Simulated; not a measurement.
# PrGeO3, r2SCAN: a self-consistent calculation at fixed positions

Program: an electronic-structure code (development build), plane waves with its own PAW datasets. The cell is a known structure type with other elements put in, at an estimated volume. It was generated, and needn't be a real material.

## Input

Lengths are in Å, energies in eV and positions fractional. Keys for the starting density, mixing and convergence are left out.

```yaml
crystal:
  lattice:
    - [3.735484, 0.0, 0.0]
    - [0.0, 3.735484, 0.0]
    - [0.0, 0.0, 3.735484]
  atoms:
    - { symbol: Pr, position: [0.0, 0.0, 0.0] }
    - { symbol: Ge, position: [0.5, 0.5, 0.5] }
    - { symbol: O, position: [0.0, 0.5, 0.5] }
    - { symbol: O, position: [0.5, 0.0, 0.5] }
    - { symbol: O, position: [0.5, 0.5, 0.0] }
kpoints:
  mp_grid: { grid: [5, 5, 5], shift: [0.0, 0.0, 0.0] }
magnetization:
  spin_polarized: false
scf:
  occupations: { method: fermi_dirac }
  lower_state_search: standard
hamiltonian:
  pseudopotentials: { kind: paw }
  xc: r2scan
basis:
  ecutwfc: 500
```

## Result

- Free energy: -12959.3615 eV per cell, -2591.8723 eV per atom (its zero depends on the PAW datasets)
- Energy extrapolated to zero smearing: -12959.1801 eV per cell
- Valence electrons: 45
- k-points at the start of the run: 63 (the crystal's symmetry wasn't imposed)
- Spin: not polarised

Electrons near each atom are the smooth valence density's integral over a sphere (radii in Å: Pr 1.40, Ge 1.40, O 0.95). The spheres may overlap, only waves up to 11 Å⁻¹ are summed, and the values aren't ionic charges.

| Atom | Electrons |
|---|---|
| Pr 1 | 10.58 |
| Ge 2 | 14.95 |
| O 3 | 5.88 |
| O 4 | 5.88 |
| O 5 | 5.88 |

Long-wave Fourier components of the smooth valence density, as its integral over the cell times exp(-iG·r), in electrons:

| h k l | d, Å | Re | Im |
|---|---|---|---|
| 0 0 1 | 3.736 | -8.23 | 0.00 |
| 0 1 0 | 3.736 | -8.25 | 0.00 |
| 1 0 0 | 3.736 | -8.25 | 0.00 |
| 0 1 1 | 2.641 | 9.42 | 0.00 |
| 0 1 -1 | 2.641 | 9.42 | 0.00 |
| 1 0 1 | 2.641 | 9.42 | 0.00 |
| 1 0 -1 | 2.641 | 9.42 | 0.00 |
| 1 1 0 | 2.641 | 9.40 | 0.00 |
| 1 -1 0 | 2.641 | 9.40 | 0.00 |
| 1 1 1 | 2.157 | 5.50 | 0.00 |
| 1 1 -1 | 2.157 | 5.50 | 0.00 |
| 1 -1 1 | 2.157 | 5.50 | 0.00 |
| 1 -1 -1 | 2.157 | 5.50 | 0.00 |
| 0 0 2 | 1.868 | 17.3 | 0.00 |

This state isn't known to be the ground state.
